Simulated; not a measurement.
# As4Bi2S4, PBEsol: a self-consistent calculation at fixed positions

Program: an electronic-structure code (development build), plane waves with its own PAW datasets. The cell is a known structure type with other elements put in, at an estimated volume. It was generated, and needn't be a real material.

## Input

Lengths are in Å, energies in eV and positions fractional. Keys for the starting density, mixing and convergence are left out.

```yaml
crystal:
  lattice:
    - [0.0, 3.961494, 0.0]
    - [5.378386, -1.980747, 0.0]
    - [-0.04719, 1.980747, -11.303756]
  atoms:
    - { symbol: As, position: [0.9548, 0.7341, 0.8245] }
    - { symbol: As, position: [0.0452, 0.2659, 0.1755] }
    - { symbol: As, position: [0.8119, 0.2259, 0.6021] }
    - { symbol: As, position: [0.1881, 0.7741, 0.3979] }
    - { symbol: Bi, position: [0.3942, 0.7728, 0.9844] }
    - { symbol: Bi, position: [0.6058, 0.2272, 0.0156] }
    - { symbol: S, position: [0.2114, 0.1852, 0.7624] }
    - { symbol: S, position: [0.7886, 0.8148, 0.2376] }
    - { symbol: S, position: [0.5937, 0.779, 0.5916] }
    - { symbol: S, position: [0.4063, 0.221, 0.4084] }
kpoints:
  mp_grid: { grid: [5, 4, 2], shift: [0.0, 0.5, 0.5] }
magnetization:
  spin_polarized: false
scf:
  occupations: { method: fermi_dirac, width: 0.0116 }
  lower_state_search: "off"
hamiltonian:
  pseudopotentials: { kind: paw }
  xc: pbesol
basis:
  ecutwfc: 420
```

## Result

- Free energy: -47273.1902 eV per cell, -4727.3190 eV per atom (its zero depends on the PAW datasets)
- Energy extrapolated to zero smearing: -47273.1902 eV per cell
- Valence electrons: 114
- k-points at the start of the run: 20
- Spin: not polarised

Electrons near each atom are the smooth valence density's integral over a sphere (radii in Å: As 1.40, Bi 1.40, S 1.32). The spheres may overlap, only waves up to 11 Å⁻¹ are summed, and the values aren't ionic charges.

| Atom | Electrons |
|---|---|
| As 1 | 13.85 |
| As 2 | 13.85 |
| As 3 | 13.57 |
| As 4 | 13.57 |
| Bi 5 | 13.11 |
| Bi 6 | 13.11 |
| S 7 | 5.09 |
| S 8 | 5.09 |
| S 9 | 5.09 |
| S 10 | 5.09 |

Long-wave Fourier components of the smooth valence density, as its integral over the cell times exp(-iG·r), in electrons:

| h k l | d, Å | Re | Im |
|---|---|---|---|
| 0 0 1 | 11.304 | 9.51 | 0.00 |
| 0 0 2 | 5.652 | 10.2 | 0.00 |
| 0 1 0 | 5.378 | 10.0 | 0.00 |
| 0 1 -1 | 4.864 | 4.49 | 0.00 |
| 0 1 1 | 4.849 | -8.56 | 0.00 |
| 0 1 -2 | 3.904 | 39.1 | 0.00 |
| 0 1 2 | 3.888 | -33.3 | 0.00 |
| 0 0 3 | 3.768 | 3.44 | 0.00 |
| 1 0 0 | 3.669 | 10.9 | 0.00 |
| 1 -1 1 | 3.669 | 11.0 | 0.00 |
| 1 0 1 | 3.667 | -19.3 | 0.00 |
| 1 -1 0 | 3.667 | -19.3 | 0.00 |
| 1 0 -1 | 3.336 | 5.31 | 0.00 |
| 1 -1 2 | 3.336 | 5.31 | 0.00 |

This state isn't known to be the ground state.
